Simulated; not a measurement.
# ZnWO6Sr2, r2SCAN: a self-consistent calculation at fixed positions

Program: an electronic-structure code (development build), plane waves with its own PAW datasets. The cell is a slab in vacuum. It was generated, and needn't be a real material.

## Input

Lengths are in Å, energies in eV and positions fractional. Keys for the starting density, mixing and convergence are left out.

```yaml
crystal:
  lattice:
    - [5.699125, 0.0, 0.0]
    - [2.960327, 5.097703, 0.0]
    - [0.0, 0.0, 16.172256]
  atoms:
    - { symbol: Zn, position: [0.724141, 0.869508, 0.258928] }
    - { symbol: W, position: [0.102141, 0.170883, 0.108467] }
    - { symbol: O, position: [0.454051, 0.012332, 0.194279] }
    - { symbol: O, position: [0.300005, 0.352553, 0.032277] }
    - { symbol: O, position: [0.722119, 0.338728, 0.037298] }
    - { symbol: O, position: [0.87981, 0.990082, 0.178305] }
    - { symbol: O, position: [0.896901, 0.52958, 0.185482] }
    - { symbol: O, position: [0.295599, 0.787619, 0.039308] }
    - { symbol: Sr, position: [0.392362, 0.525576, 0.181053] }
    - { symbol: Sr, position: [0.799973, 0.790495, 0.036375] }
kpoints:
  mp_grid: { grid: [4, 4, 1], shift: [0.0, 0.0, 0.0] }
magnetization:
  spin_polarized: false
scf:
  occupations: { method: fermi_dirac }
  lower_state_search: "off"
hamiltonian:
  pseudopotentials: { kind: paw }
  xc: r2scan
basis:
  ecutwfc: 500
```

## Result

- Free energy: -24242.9171 eV per cell, -2424.2917 eV per atom (its zero depends on the PAW datasets)
- Energy extrapolated to zero smearing: -24242.8973 eV per cell
- Valence electrons: 82
- k-points at the start of the run: 10
- Spin: not polarised

Electrons near each atom are the smooth valence density's integral over a sphere (radii in Å: Zn 1.40, W 1.40, O 0.95, Sr 1.40). The spheres may overlap, only waves up to 11 Å⁻¹ are summed, and the values aren't ionic charges.

| Atom | Electrons |
|---|---|
| Zn 1 | 12.08 |
| W 2 | 11.79 |
| O 3 | 5.72 |
| O 4 | 5.44 |
| O 5 | 5.44 |
| O 6 | 5.61 |
| O 7 | 5.59 |
| O 8 | 5.47 |
| Sr 9 | 7.95 |
| Sr 10 | 7.93 |

Long-wave Fourier components of the smooth valence density, as its integral over the cell times exp(-iG·r), in electrons:

| h k l | d, Å | Re | Im |
|---|---|---|---|
| 0 0 1 | 16.172 | 47.9 | -51.7 |
| 0 0 2 | 8.086 | -2.75 | -41.9 |
| 0 0 3 | 5.391 | -7.36 | -6.69 |
| 0 1 0 | 5.098 | 7.44 | 3.22 |
| 1 1 0 | 5.020 | -9.53 | 2.51 |
| 1 0 0 | 4.928 | 2.42 | 6.33 |
| 0 1 1 | 4.862 | 3.88 | -12.1 |
| 0 1 -1 | 4.862 | -4.87 | 4.60 |
| 1 1 1 | 4.795 | 3.75 | 6.68 |
| 1 1 -1 | 4.795 | -2.47 | -12.8 |
| 1 0 1 | 4.714 | 11.3 | -4.45 |
| 1 0 -1 | 4.714 | -3.81 | -2.36 |
| 0 1 2 | 4.312 | -14.2 | -9.33 |
| 0 1 -2 | 4.312 | -2.44 | -6.40 |

This state isn't known to be the ground state.
